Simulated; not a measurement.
# Cs2Rh6Se4, a composed functional: a self-consistent calculation at fixed positions

Program: an electronic-structure code (development build), plane waves with its own PAW datasets. The cell is a known structure type with other elements put in, at an estimated volume. It was generated, and needn't be a real material.

## Input

Lengths are in Å, energies in eV and positions fractional. Keys for the starting density, mixing and convergence are left out.

```yaml
crystal:
  lattice:
    - [0.0, 4.301059, 0.0]
    - [8.107221, -2.15053, 0.0]
    - [3.387193, 0.0, -8.133206]
  atoms:
    - { symbol: Cs, position: [0.1369, 0.2738, 0.9542] }
    - { symbol: Cs, position: [0.8631, 0.7262, 0.0458] }
    - { symbol: Rh, position: [0.5903, 0.1806, 0.3615] }
    - { symbol: Rh, position: [0.4097, 0.8194, 0.6385] }
    - { symbol: Se, position: [0.522, 0.044, 0.7704] }
    - { symbol: Se, position: [0.478, 0.956, 0.2296] }
    - { symbol: Rh, position: [0.0566, 0.1132, 0.6005] }
    - { symbol: Rh, position: [0.9434, 0.8868, 0.3995] }
    - { symbol: Se, position: [0.1945, 0.389, 0.3152] }
    - { symbol: Se, position: [0.8055, 0.611, 0.6848] }
    - { symbol: Rh, position: [0.6891, 0.3782, 0.5585] }
    - { symbol: Rh, position: [0.3109, 0.6218, 0.4415] }
kpoints:
  mp_grid: { grid: [4, 3, 3], shift: [0.0, 0.0, 0.0] }
magnetization:
  spin_polarized: false
scf:
  occupations: { method: methfessel_paxton, width: 0.0388 }
  lower_state_search: "off"
hamiltonian:
  pseudopotentials: { kind: paw }
  xc: { exchange: rpw86, correlation: pbe }
basis:
  ecutwfc: 420
```

## Result

- Free energy: -72145.3852 eV per cell, -6012.1154 eV per atom (its zero depends on the PAW datasets)
- Energy extrapolated to zero smearing: -72145.3851 eV per cell
- Valence electrons: 184
- k-points at the start of the run: 19
- Spin: not polarised

Electrons near each atom are the smooth valence density's integral over a sphere (radii in Å: Cs 1.40, Rh 1.40, Se 1.40). The spheres may overlap, only waves up to 11 Å⁻¹ are summed, and the values aren't ionic charges.

| Atom | Electrons |
|---|---|
| Cs 1 | 6.69 |
| Cs 2 | 6.69 |
| Rh 3 | 16.09 |
| Rh 4 | 16.09 |
| Se 5 | 15.11 |
| Se 6 | 15.11 |
| Rh 7 | 16.09 |
| Rh 8 | 16.09 |
| Se 9 | 15.00 |
| Se 10 | 15.00 |
| Rh 11 | 16.08 |
| Rh 12 | 16.08 |

Long-wave Fourier components of the smooth valence density, as its integral over the cell times exp(-iG·r), in electrons:

| h k l | d, Å | Re | Im |
|---|---|---|---|
| 0 0 1 | 8.133 | -69.4 | 0.00 |
| 0 1 0 | 7.484 | 18.0 | 0.00 |
| 0 1 1 | 7.012 | -3.09 | 0.00 |
| 0 1 -1 | 4.683 | 11.2 | 0.00 |
| 0 1 2 | 4.341 | -7.74 | 0.00 |
| 1 0 0 | 4.134 | -17.7 | 0.00 |
| 1 -1 0 | 4.134 | -17.7 | 0.00 |
| 0 0 2 | 4.067 | -11.5 | 0.00 |
| 0 2 1 | 4.040 | 24.9 | 0.00 |
| 1 0 1 | 3.854 | -13.2 | 0.00 |
| 1 -1 -1 | 3.854 | -13.2 | 0.00 |
| 0 2 0 | 3.742 | 5.59 | 0.00 |
| 1 0 -1 | 3.537 | 17.1 | 0.00 |
| 1 -1 1 | 3.537 | 17.1 | 0.00 |

This state isn't known to be the ground state.
